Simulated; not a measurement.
# Pr2Bi2, a composed functional: a self-consistent calculation at fixed positions

Program: an electronic-structure code (development build), plane waves with its own PAW datasets. The cell is a crystal's, with a point defect. It was generated, and needn't be a real material.

## Input

Lengths are in Å, energies in eV and positions fractional. Keys for the starting density, mixing and convergence are left out.

```yaml
crystal:
  lattice:
    - [-3.234244, -0.002718, 3.235801]
    - [3.177676, 0.031456, 3.179233]
    - [0.034174, 6.558022, 0.028738]
  atoms:
    - { symbol: Pr, position: [0.938276, 0.936609, 0.963295] }
    - { symbol: Bi, position: [0.456307, 0.49606, 0.46904] }
    - { symbol: Pr, position: [0.018068, 0.999901, 0.485867] }
    - { symbol: Bi, position: [0.498524, 0.528385, 0.977724] }
kpoints:
  mp_grid: { grid: [4, 4, 3], shift: [0.0, 0.0, 0.0] }
magnetization:
  spin_polarized: false
scf:
  occupations: { method: fermi_dirac }
  lower_state_search: "off"
hamiltonian:
  pseudopotentials: { kind: paw }
  xc: { exchange: pbe, correlation: pbe }
basis:
  ecutwfc: 420
```

## Result

- Free energy: -38661.2124 eV per cell, -9665.3031 eV per atom (its zero depends on the PAW datasets)
- Energy extrapolated to zero smearing: -38660.7345 eV per cell
- Valence electrons: 56
- k-points at the start of the run: 26
- Spin: not polarised

Electrons near each atom are the smooth valence density's integral over a sphere (radii in Å: Pr 1.40, Bi 1.40). The spheres may overlap, only waves up to 11 Å⁻¹ are summed, and the values aren't ionic charges.

| Atom | Electrons |
|---|---|
| Pr 1 | 10.57 |
| Bi 2 | 12.97 |
| Pr 3 | 10.51 |
| Bi 4 | 13.02 |

Long-wave Fourier components of the smooth valence density, as its integral over the cell times exp(-iG·r), in electrons:

| h k l | d, Å | Re | Im |
|---|---|---|---|
| 0 0 1 | 6.558 | -0.12 | 0.81 |
| 1 0 0 | 4.575 | -5.16 | -0.82 |
| 0 1 0 | 4.495 | -5.38 | 5.06 |
| 1 0 -1 | 3.754 | 0.12 | 4.66 |
| 1 0 1 | 3.750 | -2.31 | 7.44 |
| 0 1 1 | 3.732 | -1.62 | 6.16 |
| 0 1 -1 | 3.684 | 0.27 | 3.21 |
| 0 0 2 | 3.279 | 28.3 | 9.65 |
| 1 1 0 | 3.207 | 26.6 | 4.71 |
| 1 -1 0 | 3.205 | 28.6 | 2.86 |
| 1 -1 -1 | 2.892 | 0.00 | -0.30 |
| 1 1 1 | 2.891 | -1.66 | 0.82 |
| 1 1 -1 | 2.871 | -1.03 | 0.69 |
| 1 -1 1 | 2.868 | 0.24 | 0.52 |

This state isn't known to be the ground state.
